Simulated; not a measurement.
# ReCaSr2O6, PBE +U with spin-orbit coupling: a self-consistent calculation at fixed positions

Program: an electronic-structure code (development build), plane waves with its own PAW datasets. The cell is a known structure type with other elements put in, at an estimated volume. It was generated, and needn't be a real material.

## Input

Lengths are in Å, energies in eV and positions fractional. Keys for the starting density, mixing and convergence are left out.

```yaml
crystal:
  lattice:
    - [0.0, 4.22848414, 4.22848414]
    - [4.22848414, 0.0, 4.22848414]
    - [4.22848414, 4.22848414, 0.0]
  atoms:
    - { symbol: Re, position: [0.0, 0.0, 0.0] }
    - { symbol: Ca, position: [0.5, 0.5, 0.5] }
    - { symbol: Sr, position: [0.25, 0.25, 0.25] }
    - { symbol: Sr, position: [0.75, 0.75, 0.75] }
    - { symbol: O, position: [0.76960016, 0.23039984, 0.23039984] }
    - { symbol: O, position: [0.23039984, 0.76960016, 0.76960016] }
    - { symbol: O, position: [0.23039984, 0.76960016, 0.23039984] }
    - { symbol: O, position: [0.76960016, 0.23039984, 0.76960016] }
    - { symbol: O, position: [0.23039984, 0.23039984, 0.76960016] }
    - { symbol: O, position: [0.76960016, 0.76960016, 0.23039984] }
kpoints:
  mp_grid: { grid: [4, 4, 4], shift: [0.0, 0.0, 0.0] }
magnetization:
  noncollinear: true
  spin_orbit: true
scf:
  occupations: { method: fermi_dirac }
hamiltonian:
  pseudopotentials: { kind: paw_fr }
  xc: pbe
  hubbard:
    projectors: all-electron-ortho-atomic
    sites: [{ species: Re, l: d, u_eff: 1.68 }]
basis:
  ecutwfc: 420
```

## Result

- Free energy: -23213.8642 eV per cell, -2321.3864 eV per atom (its zero depends on the PAW datasets)
- Energy extrapolated to zero smearing: -23213.7928 eV per cell
- Valence electrons: 81
- k-points at the start of the run: 8
- Spin: spinor wavefunctions, with every site's spin moment under 0.01 μB

Electrons near each atom are the smooth valence density's integral over a sphere (radii in Å: Re 1.40, Ca 1.40, Sr 1.40, O 0.95). The spheres may overlap, only waves up to 11 Å⁻¹ are summed, and the values aren't ionic charges.

| Atom | Electrons |
|---|---|
| Re 1 | 14.40 |
| Ca 2 | 8.79 |
| Sr 3 | 7.91 |
| Sr 4 | 7.91 |
| O 5 | 5.68 |
| O 6 | 5.68 |
| O 7 | 5.68 |
| O 8 | 5.68 |
| O 9 | 5.68 |
| O 10 | 5.68 |

Eigenvalues of the Hubbard occupation matrices (spin and orbital together):

- Re 1 5d: 0.39 0.39 0.42 0.42 0.42 0.42 0.56 0.56 0.56 0.56

Long-wave Fourier components of the smooth valence density, as its integral over the cell times exp(-iG·r), in electrons:

| h k l | d, Å | Re | Im |
|---|---|---|---|
| 0 0 1 | 4.883 | 7.71 | 0.00 |
| 0 1 0 | 4.883 | 7.71 | 0.00 |
| 1 0 0 | 4.883 | 7.71 | 0.00 |
| 1 1 1 | 4.883 | 7.71 | 0.00 |
| 0 1 1 | 4.229 | 15.9 | 0.00 |
| 1 0 1 | 4.229 | 15.9 | 0.00 |
| 1 1 0 | 4.229 | 15.9 | 0.00 |
| 0 1 -1 | 2.990 | 14.3 | 0.00 |
| 1 0 -1 | 2.990 | 14.3 | 0.00 |
| 1 1 2 | 2.990 | 14.3 | 0.00 |
| 1 2 1 | 2.990 | 14.3 | 0.00 |
| 1 -1 0 | 2.990 | 14.3 | 0.00 |
| 2 1 1 | 2.990 | 14.3 | 0.00 |
| 0 1 2 | 2.550 | 0.78 | 0.00 |

A later search on this cell and these settings reached a state 5.0 meV per atom lower, so the state above isn't the ground state.
